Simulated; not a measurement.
# Sr2Sn2H2Ga2, PBE: a self-consistent calculation at fixed positions

Program: an electronic-structure code (development build), plane waves with its own PAW datasets. The cell is disordered. It was generated, and needn't be a real material.

## Input

Lengths are in Å, energies in eV and positions fractional. Keys for the starting density, mixing and convergence are left out.

```yaml
crystal:
  lattice:
    - [5.340086, -0.693475, 0.626158]
    - [-0.777939, 6.326962, 0.103929]
    - [-0.966516, 0.009739, 5.350409]
  atoms:
    - { symbol: Sr, position: [0.843393, 0.176396, 0.766857] }
    - { symbol: Sr, position: [0.899291, 0.614343, 0.202574] }
    - { symbol: Sn, position: [0.366142, 0.507733, 0.888179] }
    - { symbol: Sn, position: [0.481892, 0.787945, 0.466711] }
    - { symbol: H, position: [0.572697, 0.288587, 0.081846] }
    - { symbol: H, position: [0.740019, 0.538515, 0.74981] }
    - { symbol: Ga, position: [0.354873, 0.988283, 0.047391] }
    - { symbol: Ga, position: [0.060205, 0.783197, 0.700841] }
kpoints:
  mp_grid: { grid: [4, 3, 4], shift: [0.0, 0.0, 0.0] }
magnetization:
  spin_polarized: false
scf:
  occupations: { method: fermi_dirac }
  lower_state_search: "off"
hamiltonian:
  pseudopotentials: { kind: paw }
  xc: pbe
basis:
  ecutwfc: 420
```

## Result

- Free energy: -26733.8420 eV per cell, -3341.7303 eV per atom (its zero depends on the PAW datasets)
- Energy extrapolated to zero smearing: -26733.7781 eV per cell
- Valence electrons: 76
- k-points at the start of the run: 26
- Spin: not polarised

Electrons near each atom are the smooth valence density's integral over a sphere (radii in Å: Sr 1.40, Sn 1.40, H 0.66, Ga 1.40). The spheres may overlap, only waves up to 11 Å⁻¹ are summed, and the values aren't ionic charges.

| Atom | Electrons |
|---|---|
| Sr 1 | 8.10 |
| Sr 2 | 8.17 |
| Sn 3 | 12.30 |
| Sn 4 | 12.37 |
| H 5 | 0.62 |
| H 6 | 0.61 |
| Ga 7 | 11.98 |
| Ga 8 | 12.15 |

Long-wave Fourier components of the smooth valence density, as its integral over the cell times exp(-iG·r), in electrons:

| h k l | d, Å | Re | Im |
|---|---|---|---|
| 0 1 0 | 6.179 | 1.42 | 22.2 |
| 0 0 1 | 5.425 | 8.76 | 13.4 |
| 1 0 0 | 5.248 | -6.29 | -11.3 |
| 1 -1 0 | 4.589 | -10.7 | -2.79 |
| 0 1 1 | 4.128 | -0.99 | -13.4 |
| 0 1 -1 | 4.027 | -3.14 | -10.3 |
| 1 0 -1 | 3.877 | -6.67 | -17.0 |
| 1 0 1 | 3.675 | 0.26 | -1.25 |
| 1 -1 -1 | 3.623 | 6.37 | -12.5 |
| 1 1 0 | 3.592 | 5.71 | -2.90 |
| 1 -1 1 | 3.396 | -4.14 | -5.18 |
| 0 2 0 | 3.089 | -0.59 | -0.37 |
| 1 1 -1 | 3.026 | 11.6 | -15.6 |
| 1 -2 0 | 3.001 | -20.1 | -4.22 |

This state isn't known to be the ground state.
